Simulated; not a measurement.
# Mn2Pt4, PBE with spin-orbit coupling: a self-consistent calculation at fixed positions

Program: an electronic-structure code (development build), plane waves with its own PAW datasets. The cell is a known structure type with other elements put in, at an estimated volume. It was generated, and needn't be a real material.

## Input

Lengths are in Å, energies in eV and positions fractional. Keys for the starting density, mixing and convergence are left out.

```yaml
crystal:
  lattice:
    - [0.0, 4.668058, 0.0]
    - [4.098819, -2.334029, 0.0]
    - [0.0, 0.0, -4.62806]
  atoms:
    - { symbol: Mn, position: [0.22, 0.0, 0.75] }
    - { symbol: Mn, position: [0.78, 0.0, 0.25] }
    - { symbol: Pt, position: [0.887, 0.334, 0.75] }
    - { symbol: Pt, position: [0.113, 0.666, 0.25] }
    - { symbol: Pt, position: [0.447, 0.334, 0.25] }
    - { symbol: Pt, position: [0.553, 0.666, 0.75] }
kpoints:
  mp_grid: { grid: [5, 5, 4], shift: [0.0, 0.5, 0.0] }
magnetization:
  noncollinear: true
  spin_orbit: true
scf:
  occupations: { method: fermi_dirac }
hamiltonian:
  pseudopotentials: { kind: paw_fr }
  xc: pbe
basis:
  ecutwfc: 420
```

## Result

- Free energy: -58028.0835 eV per cell, -9671.3472 eV per atom (its zero depends on the PAW datasets)
- Energy extrapolated to zero smearing: -58027.9037 eV per cell
- Valence electrons: 102
- k-points at the start of the run: 27
- Spin: spinor wavefunctions, with every site's spin moment under 0.01 μB

Electrons near each atom are the smooth valence density's integral over a sphere (radii in Å: Mn 1.40, Pt 1.40). The spheres may overlap, only waves up to 11 Å⁻¹ are summed, and the values aren't ionic charges.

| Atom | Electrons |
|---|---|
| Mn 1 | 14.54 |
| Mn 2 | 14.54 |
| Pt 3 | 17.08 |
| Pt 4 | 17.08 |
| Pt 5 | 17.08 |
| Pt 6 | 17.08 |

Long-wave Fourier components of the smooth valence density, as its integral over the cell times exp(-iG·r), in electrons:

| h k l | d, Å | Re | Im |
|---|---|---|---|
| 0 1 0 | 4.099 | -3.01 | 0.00 |
| 1 0 0 | 4.056 | -0.50 | 0.00 |
| 1 -1 0 | 4.056 | -0.50 | 0.00 |
| 1 0 1 | 3.050 | -0.92 | 0.00 |
| 1 0 -1 | 3.050 | 0.92 | 0.00 |
| 1 -1 1 | 3.050 | -0.92 | 0.00 |
| 1 -1 -1 | 3.050 | 0.92 | 0.00 |
| 1 1 0 | 2.358 | 9.36 | 0.00 |
| 1 -2 0 | 2.358 | 9.36 | 0.00 |
| 2 -1 0 | 2.334 | -46.0 | 0.00 |
| 0 0 2 | 2.314 | -48.9 | 0.00 |
| 1 1 1 | 2.101 | 42.4 | 0.00 |
| 1 1 -1 | 2.101 | -42.4 | 0.00 |
| 1 -2 1 | 2.101 | 42.4 | 0.00 |

This state isn't known to be the ground state.
